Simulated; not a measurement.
# Cu4F8, PBE: a self-consistent calculation at fixed positions

Program: an electronic-structure code (development build), plane waves with its own PAW datasets. The cell is strained, with displaced atoms. It was generated, and needn't be a real material.

## Input

Lengths are in Å, energies in eV and positions fractional. Keys for the starting density, mixing and convergence are left out.

```yaml
crystal:
  lattice:
    - [4.689022, 0.016895, 0.012801]
    - [-0.368032, 4.555967, 3.188167]
    - [-0.401453, -4.60359, 3.249825]
  atoms:
    - { symbol: Cu, position: [0.991209, 0.997521, 0.993632] }
    - { symbol: Cu, position: [0.010568, 0.512087, 0.512833] }
    - { symbol: Cu, position: [0.521151, 0.505654, 0.003588] }
    - { symbol: Cu, position: [0.503459, 0.005761, 0.513553] }
    - { symbol: F, position: [0.295152, 0.66503, 0.375121] }
    - { symbol: F, position: [0.292779, 0.165056, 0.871747] }
    - { symbol: F, position: [0.201904, 0.129257, 0.338696] }
    - { symbol: F, position: [0.205618, 0.620407, 0.829287] }
    - { symbol: F, position: [0.690431, 0.823202, 0.129521] }
    - { symbol: F, position: [0.702208, 0.341275, 0.633435] }
    - { symbol: F, position: [0.801522, 0.371098, 0.170076] }
    - { symbol: F, position: [0.799227, 0.862309, 0.676079] }
kpoints:
  mp_grid: { grid: [4, 4, 4], shift: [0.0, 0.5, 0.0] }
magnetization:
  spin_polarized: false
scf:
  occupations: { method: fermi_dirac }
  lower_state_search: "off"
hamiltonian:
  pseudopotentials: { kind: paw }
  xc: pbe
basis:
  ecutwfc: 420
```

## Result

- Free energy: -32962.7558 eV per cell, -2746.8963 eV per atom (its zero depends on the PAW datasets)
- Energy extrapolated to zero smearing: -32962.6077 eV per cell
- Valence electrons: 132
- k-points at the start of the run: 32
- Spin: not polarised

Electrons near each atom are the smooth valence density's integral over a sphere (radii in Å: Cu 1.40, F 0.96). The spheres may overlap, only waves up to 11 Å⁻¹ are summed, and the values aren't ionic charges.

| Atom | Electrons |
|---|---|
| Cu 1 | 18.87 |
| Cu 2 | 19.01 |
| Cu 3 | 19.11 |
| Cu 4 | 18.79 |
| F 5 | 6.70 |
| F 6 | 6.69 |
| F 7 | 6.68 |
| F 8 | 6.71 |
| F 9 | 6.73 |
| F 10 | 6.70 |
| F 11 | 6.70 |
| F 12 | 6.73 |

Long-wave Fourier components of the smooth valence density, as its integral over the cell times exp(-iG·r), in electrons:

| h k l | d, Å | Re | Im |
|---|---|---|---|
| 0 0 1 | 5.302 | 0.00 | 3.61 |
| 0 1 0 | 5.234 | -1.11 | 1.86 |
| 1 0 0 | 4.657 | 0.01 | 1.98 |
| 0 1 -1 | 4.579 | 0.49 | -0.71 |
| 1 0 -1 | 3.684 | -0.18 | 3.03 |
| 1 -1 0 | 3.648 | 0.48 | -1.18 |
| 1 0 1 | 3.340 | -0.09 | 5.08 |
| 1 1 0 | 3.332 | -0.74 | 0.28 |
| 1 1 -1 | 3.275 | 63.2 | -2.42 |
| 1 -1 1 | 3.256 | 63.3 | -1.42 |
| 0 1 1 | 3.220 | 0.03 | 0.92 |
| 1 -1 -1 | 2.805 | 53.2 | 1.53 |
| 0 1 -2 | 2.773 | -0.32 | -1.47 |
| 0 2 -1 | 2.744 | 0.20 | -0.42 |

This state isn't known to be the ground state.
